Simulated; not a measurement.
# Ge4O8, PBE: a self-consistent calculation at fixed positions

Program: an electronic-structure code (development build), plane waves with its own PAW datasets. The cell matches entry 2104027 of the Crystallography Open Database, at 1.011 times its volume per atom.

## Input

Lengths are in Å, energies in eV and positions fractional. Keys for the starting density, mixing and convergence are left out.

```yaml
crystal:
  lattice:
    - [4.35191451, 0.0, 0.0]
    - [0.0, 4.35191451, 0.0]
    - [0.0, 0.0, 4.35191451]
  atoms:
    - { symbol: Ge, position: [0.0, 0.0, 0.0] }
    - { symbol: Ge, position: [0.5, 0.0, 0.5] }
    - { symbol: Ge, position: [0.5, 0.5, 0.0] }
    - { symbol: Ge, position: [0.0, 0.5, 0.5] }
    - { symbol: O, position: [0.3417, 0.3417, 0.3417] }
    - { symbol: O, position: [0.1583, 0.6583, 0.8417] }
    - { symbol: O, position: [0.8417, 0.1583, 0.6583] }
    - { symbol: O, position: [0.6583, 0.8417, 0.1583] }
    - { symbol: O, position: [0.6583, 0.6583, 0.6583] }
    - { symbol: O, position: [0.8417, 0.3417, 0.1583] }
    - { symbol: O, position: [0.1583, 0.8417, 0.3417] }
    - { symbol: O, position: [0.3417, 0.1583, 0.8417] }
kpoints:
  mp_grid: { grid: [4, 4, 4], shift: [0.5, 0.5, 0.5] }
magnetization:
  spin_polarized: false
scf:
  occupations: { method: fermi_dirac }
hamiltonian:
  pseudopotentials: { kind: paw }
  xc: pbe
basis:
  ecutwfc: 420
```

## Result

- Free energy: -21708.4513 eV per cell, -1809.0376 eV per atom (its zero depends on the PAW datasets)
- Energy extrapolated to zero smearing: -21708.4513 eV per cell
- Valence electrons: 104
- k-points at the start of the run: 4
- Spin: not polarised

Electrons near each atom are the smooth valence density's integral over a sphere (radii in Å: Ge 1.40, O 0.95). The spheres may overlap, only waves up to 11 Å⁻¹ are summed, and the values aren't ionic charges.

| Atom | Electrons |
|---|---|
| Ge 1 | 16.17 |
| Ge 2 | 16.17 |
| Ge 3 | 16.17 |
| Ge 4 | 16.17 |
| O 5 | 6.08 |
| O 6 | 6.08 |
| O 7 | 6.08 |
| O 8 | 6.08 |
| O 9 | 6.08 |
| O 10 | 6.08 |
| O 11 | 6.08 |
| O 12 | 6.08 |

Long-wave Fourier components of the smooth valence density, as the integral over the cell of the density times exp(-iG·r), in electrons:

| h k l | d, Å | Re | Im |
|---|---|---|---|
| 1 1 1 | 2.513 | 29.2 | 0.00 |
| 1 1 -1 | 2.513 | 29.2 | 0.00 |
| 1 -1 1 | 2.513 | 29.2 | 0.00 |
| 1 -1 -1 | 2.513 | 29.2 | 0.00 |
| 0 0 2 | 2.176 | 20.1 | 0.00 |
| 0 2 0 | 2.176 | 20.1 | 0.00 |
| 2 0 0 | 2.176 | 20.1 | 0.00 |
| 0 2 1 | 1.946 | 18.5 | 0.00 |
| 0 2 -1 | 1.946 | -18.5 | 0.00 |
| 1 0 2 | 1.946 | 18.5 | 0.00 |
| 1 0 -2 | 1.946 | -18.5 | 0.00 |
| 2 1 0 | 1.946 | 18.5 | 0.00 |
| 2 -1 0 | 1.946 | -18.5 | 0.00 |
| 1 2 1 | 1.777 | -8.72 | 0.00 |

This state isn't known to be the ground state.
